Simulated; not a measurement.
# Ta2O9SrBa3, r2SCAN: a self-consistent calculation at fixed positions

Program: an electronic-structure code (development build), plane waves with its own PAW datasets. The cell is strained, with displaced atoms. It was generated, and needn't be a real material.

## Input

Lengths are in Å, energies in eV and positions fractional. Keys for the starting density, mixing and convergence are left out.

```yaml
crystal:
  lattice:
    - [2.939236, 5.121067, 0.006049]
    - [-2.826815, 5.056161, -0.038675]
    - [0.056149, -0.023649, 7.453988]
  atoms:
    - { symbol: Ta, position: [0.30311, 0.343102, 0.148612] }
    - { symbol: Ta, position: [0.655965, 0.687073, 0.840011] }
    - { symbol: O, position: [0.188769, 0.635909, 0.321489] }
    - { symbol: O, position: [0.191021, 0.129505, 0.341972] }
    - { symbol: O, position: [0.663047, 0.158236, 0.321586] }
    - { symbol: O, position: [0.82616, 0.316543, 0.663909] }
    - { symbol: O, position: [0.335343, 0.832327, 0.659994] }
    - { symbol: O, position: [0.810572, 0.842613, 0.695935] }
    - { symbol: Sr, position: [0.973982, 0.99371, 0.502911] }
    - { symbol: Ba, position: [0.016613, 0.958981, 0.002779] }
    - { symbol: O, position: [0.501137, 0.534189, 0.986501] }
    - { symbol: O, position: [0.021571, 0.470413, 0.996483] }
    - { symbol: O, position: [0.519527, 0.010049, 0.002106] }
    - { symbol: Ba, position: [0.325224, 0.318726, 0.666524] }
    - { symbol: Ba, position: [0.677831, 0.66969, 0.35196] }
kpoints:
  mp_grid: { grid: [4, 4, 3], shift: [0.0, 0.0, 0.0] }
magnetization:
  spin_polarized: false
scf:
  occupations: { method: fermi_dirac }
  lower_state_search: "off"
hamiltonian:
  pseudopotentials: { kind: paw }
  xc: r2scan
basis:
  ecutwfc: 500
```

## Result

- Free energy: -46473.3773 eV per cell, -3098.2252 eV per atom (its zero depends on the PAW datasets)
- Energy extrapolated to zero smearing: -46473.3773 eV per cell
- Valence electrons: 120
- k-points at the start of the run: 26
- Spin: not polarised

Electrons near each atom are the smooth valence density's integral over a sphere (radii in Å: Ta 1.40, O 0.95, Sr 1.40, Ba 1.40). The spheres may overlap, only waves up to 11 Å⁻¹ are summed, and the values aren't ionic charges.

| Atom | Electrons |
|---|---|
| Ta 1 | 11.70 |
| Ta 2 | 11.65 |
| O 3 | 5.76 |
| O 4 | 5.66 |
| O 5 | 5.71 |
| O 6 | 5.73 |
| O 7 | 5.70 |
| O 8 | 5.82 |
| Sr 9 | 9.01 |
| Ba 10 | 7.40 |
| O 11 | 5.78 |
| O 12 | 5.85 |
| O 13 | 5.82 |
| Ba 14 | 7.37 |
| Ba 15 | 7.37 |

Long-wave Fourier components of the smooth valence density, as its integral over the cell times exp(-iG·r), in electrons:

| h k l | d, Å | Re | Im |
|---|---|---|---|
| 0 0 1 | 7.453 | 4.13 | 1.51 |
| 1 1 0 | 5.088 | -5.07 | 1.70 |
| 1 0 0 | 5.064 | -3.19 | -0.76 |
| 0 1 0 | 4.968 | 0.33 | 2.12 |
| 1 1 -1 | 4.215 | -23.7 | 1.39 |
| 1 0 1 | 4.209 | -22.8 | -3.47 |
| 1 1 1 | 4.189 | 1.12 | 1.60 |
| 1 0 -1 | 4.169 | 4.71 | -0.46 |
| 0 1 -1 | 4.166 | 0.83 | 0.41 |
| 0 1 1 | 4.103 | -23.1 | 2.54 |
| 0 0 2 | 3.727 | -0.82 | 0.97 |
| 1 0 2 | 3.016 | -3.96 | -3.06 |
| 1 1 -2 | 3.016 | -2.14 | -0.95 |
| 0 1 -2 | 3.005 | 14.5 | -0.43 |

This state isn't known to be the ground state.
